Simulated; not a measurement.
# Ni4CeCd, PBE: a self-consistent calculation at fixed positions

Program: an electronic-structure code (development build), plane waves with its own PAW datasets. The cell is strained, with displaced atoms. It was generated, and needn't be a real material.

## Input

Lengths are in Å, energies in eV and positions fractional. Keys for the starting density, mixing and convergence are left out.

```yaml
crystal:
  lattice:
    - [-0.013736, 3.634064, 3.673933]
    - [3.611826, 0.000759, 3.659438]
    - [3.580128, 3.587871, 0.032457]
  atoms:
    - { symbol: Ni, position: [0.648209, 0.604107, 0.696923] }
    - { symbol: Ni, position: [0.171467, 0.607982, 0.623664] }
    - { symbol: Ni, position: [0.661151, 0.620311, 0.130905] }
    - { symbol: Ni, position: [0.624442, 0.068195, 0.677439] }
    - { symbol: Ce, position: [0.234703, 0.299266, 0.1645] }
    - { symbol: Cd, position: [0.937822, 0.995712, 0.015933] }
kpoints:
  mp_grid: { grid: [4, 4, 4], shift: [0.0, 0.0, 0.5] }
magnetization:
  spin_polarized: false
scf:
  occupations: { method: fermi_dirac, width: 0.0377 }
  lower_state_search: "off"
hamiltonian:
  pseudopotentials: { kind: paw }
  xc: pbe
basis:
  ecutwfc: 420
```

## Result

- Free energy: -38189.6153 eV per cell, -6364.9359 eV per atom (its zero depends on the PAW datasets)
- Energy extrapolated to zero smearing: -38189.6084 eV per cell
- Valence electrons: 104
- k-points at the start of the run: 32
- Spin: not polarised

Electrons near each atom are the smooth valence density's integral over a sphere (radii in Å: Ni 1.38, Ce 1.40, Cd 1.40). The spheres may overlap, only waves up to 11 Å⁻¹ are summed, and the values aren't ionic charges.

| Atom | Electrons |
|---|---|
| Ni 1 | 17.72 |
| Ni 2 | 17.71 |
| Ni 3 | 17.80 |
| Ni 4 | 17.70 |
| Ce 5 | 9.61 |
| Cd 6 | 18.92 |

Long-wave Fourier components of the smooth valence density, as its integral over the cell times exp(-iG·r), in electrons:

| h k l | d, Å | Re | Im |
|---|---|---|---|
| 1 0 0 | 4.210 | -5.56 | 21.9 |
| 1 1 1 | 4.188 | -8.81 | -11.6 |
| 0 1 0 | 4.188 | -7.66 | 17.0 |
| 0 0 1 | 4.139 | 7.22 | 20.3 |
| 1 1 0 | 3.650 | 2.22 | 6.52 |
| 1 0 1 | 3.610 | 4.55 | 2.94 |
| 0 1 1 | 3.603 | 5.90 | -1.61 |
| 2 1 1 | 2.584 | 14.5 | 16.9 |
| 1 2 1 | 2.571 | 15.9 | 0.05 |
| 1 -1 0 | 2.566 | 15.0 | 8.15 |
| 1 0 -1 | 2.558 | 12.9 | 18.1 |
| 0 1 -1 | 2.550 | 14.6 | -1.56 |
| 1 1 2 | 2.534 | 18.2 | 12.4 |
| 2 2 1 | 2.205 | 22.5 | -10.1 |

This state isn't known to be the ground state.
